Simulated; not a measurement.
# CrCl2, a composed functional: a self-consistent calculation at fixed positions

Program: an electronic-structure code (development build), plane waves with its own PAW datasets. The cell is a known structure type with other elements put in, at an estimated volume. It was generated, and needn't be a real material.

## Input

Lengths are in Å, energies in eV and positions fractional. Keys for the starting density, mixing and convergence are left out.

```yaml
crystal:
  lattice:
    - [3.663563, 0.0, 0.0]
    - [-1.831782, 3.172739, 0.0]
    - [0.0, -2.115156, 5.943585]
  atoms:
    - { symbol: Cr, position: [0.0, 0.0, 0.0], spin: 3.0 }
    - { symbol: Cl, position: [0.58763, 0.17527, 0.7629] }
    - { symbol: Cl, position: [0.41237, 0.82473, 0.2371] }
kpoints:
  mp_grid: { grid: [6, 6, 3], shift: [0, 0, 0] }
magnetization:
  spin_polarized: true
scf:
  occupations: { method: fermi_dirac, width: 0.0391 }
hamiltonian:
  pseudopotentials: { kind: paw }
  xc:
    exchange: pbe
    correlation: pbe
    exx: { coeff: 0.344, omega: 0.244 }
basis:
  ecutwfc: 420
```

## Result

- Free energy: -5541.5423 eV per cell, -1847.1808 eV per atom (its zero depends on the PAW datasets)
- Energy extrapolated to zero smearing: -5541.5423 eV per cell
- Valence electrons: 28
- k-points at the start of the run: 34
- Spin: collinear
- Total spin moment of the cell: about 4.0 μB

Electrons near each atom are the smooth valence density's integral over a sphere (radii in Å: Cr 1.40, Cl 1.28). The spheres may overlap, only waves up to 11 Å⁻¹ are summed, and the values aren't ionic charges. The spin moments are the program's own, from other spheres that don't overlap.

| Atom | Electrons | Spin moment, μB |
|---|---|---|
| Cr 1 | 12.86 | 3.58 |
| Cl 2 | 6.29 | 0.02 |
| Cl 3 | 6.29 | 0.02 |

Long-wave Fourier components of the smooth valence density, as the integral over the cell of the density times exp(-iG·r), in electrons:

| h k l | d, Å | Re | Im |
|---|---|---|---|
| 0 0 1 | 5.944 | 13.2 | 0.00 |
| 0 1 -1 | 3.124 | 3.22 | 0.00 |
| 1 0 0 | 3.124 | 3.22 | 0.00 |
| 1 -1 0 | 3.124 | 3.22 | 0.00 |
| 0 1 0 | 2.989 | 12.5 | 0.00 |
| 1 0 -1 | 2.989 | 12.4 | 0.00 |
| 1 -1 1 | 2.989 | 12.4 | 0.00 |
| 0 0 2 | 2.972 | 2.50 | 0.00 |
| 0 1 -2 | 2.585 | 5.12 | 0.00 |
| 1 0 1 | 2.585 | 5.15 | 0.00 |
| 1 -1 -1 | 2.585 | 5.15 | 0.00 |
| 0 1 1 | 2.370 | 12.3 | 0.00 |
| 1 0 -2 | 2.370 | 12.1 | 0.00 |
| 1 -1 2 | 2.370 | 12.1 | 0.00 |

This state isn't known to be the ground state.
